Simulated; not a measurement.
# Bi2O9AuNb2, PBE: a self-consistent calculation at fixed positions

Program: an electronic-structure code (development build), plane waves with its own PAW datasets. The cell is a known structure type with other elements put in, at an estimated volume. It was generated, and needn't be a real material.

## Input

Lengths are in Å, energies in eV and positions fractional. Keys for the starting density, mixing and convergence are left out.

```yaml
crystal:
  lattice:
    - [-2.684889, 2.690266, 0.0]
    - [2.684889, 0.0, 12.48092]
    - [2.684889, 2.690266, 0.0]
  atoms:
    - { symbol: Bi, position: [0.202, 0.404, 0.798] }
    - { symbol: Bi, position: [0.798, 0.596, 0.202] }
    - { symbol: O, position: [0.25, 0.5, 0.25] }
    - { symbol: O, position: [0.5, 0.0, 0.5] }
    - { symbol: Au, position: [0.0, 0.0, 0.0] }
    - { symbol: O, position: [0.088, 0.176, 0.412] }
    - { symbol: O, position: [0.412, 0.824, 0.088] }
    - { symbol: Nb, position: [0.412, 0.824, 0.588] }
    - { symbol: Nb, position: [0.588, 0.176, 0.412] }
    - { symbol: O, position: [0.324, 0.648, 0.676] }
    - { symbol: O, position: [0.676, 0.352, 0.324] }
    - { symbol: O, position: [0.912, 0.824, 0.588] }
    - { symbol: O, position: [0.588, 0.176, 0.912] }
    - { symbol: O, position: [0.75, 0.5, 0.75] }
kpoints:
  mp_grid: { grid: [5, 2, 5], shift: [0.0, 0.5, 0.0] }
magnetization:
  spin_polarized: false
scf:
  occupations: { method: cold, width: 0.0798 }
  lower_state_search: "off"
hamiltonian:
  pseudopotentials: { kind: paw }
  xc: pbe
total_charge: -1
basis:
  ecutwfc: 420
```

## Result

- Free energy: -52140.9959 eV per cell, -3724.3569 eV per atom (its zero depends on the PAW datasets)
- Energy extrapolated to zero smearing: -52140.9959 eV per cell
- Valence electrons: 130
- k-points at the start of the run: 15
- Spin: not polarised

Electrons near each atom are the smooth valence density's integral over a sphere (radii in Å: Bi 1.40, O 0.95, Au 1.40, Nb 1.40). The spheres may overlap, only waves up to 11 Å⁻¹ are summed, and the values aren't ionic charges.

| Atom | Electrons |
|---|---|
| Bi 1 | 12.76 |
| Bi 2 | 12.76 |
| O 3 | 5.75 |
| O 4 | 5.59 |
| Au 5 | 17.59 |
| O 6 | 5.84 |
| O 7 | 5.84 |
| Nb 8 | 12.25 |
| Nb 9 | 12.25 |
| O 10 | 5.58 |
| O 11 | 5.58 |
| O 12 | 5.84 |
| O 13 | 5.84 |
| O 14 | 5.75 |

Long-wave Fourier components of the smooth valence density, as its integral over the cell times exp(-iG·r), in electrons:

| h k l | d, Å | Re | Im |
|---|---|---|---|
| 0 1 0 | 12.481 | 3.55 | 0.00 |
| 0 2 0 | 6.240 | 13.0 | 0.00 |
| 0 3 0 | 4.160 | -13.5 | 0.00 |
| 1 0 0 | 3.757 | -3.87 | 0.00 |
| 1 -1 0 | 3.757 | -3.87 | 0.00 |
| 0 0 1 | 3.757 | -3.87 | 0.00 |
| 0 1 1 | 3.757 | -3.87 | 0.00 |
| 1 1 0 | 3.457 | 5.18 | 0.00 |
| 1 -2 0 | 3.457 | 5.18 | 0.00 |
| 0 1 -1 | 3.457 | 5.18 | 0.00 |
| 0 2 1 | 3.457 | 5.18 | 0.00 |
| 0 4 0 | 3.120 | -3.28 | 0.00 |
| 0 2 -1 | 3.024 | 28.9 | 0.00 |
| 0 3 1 | 3.024 | 28.9 | 0.00 |

This state isn't known to be the ground state.
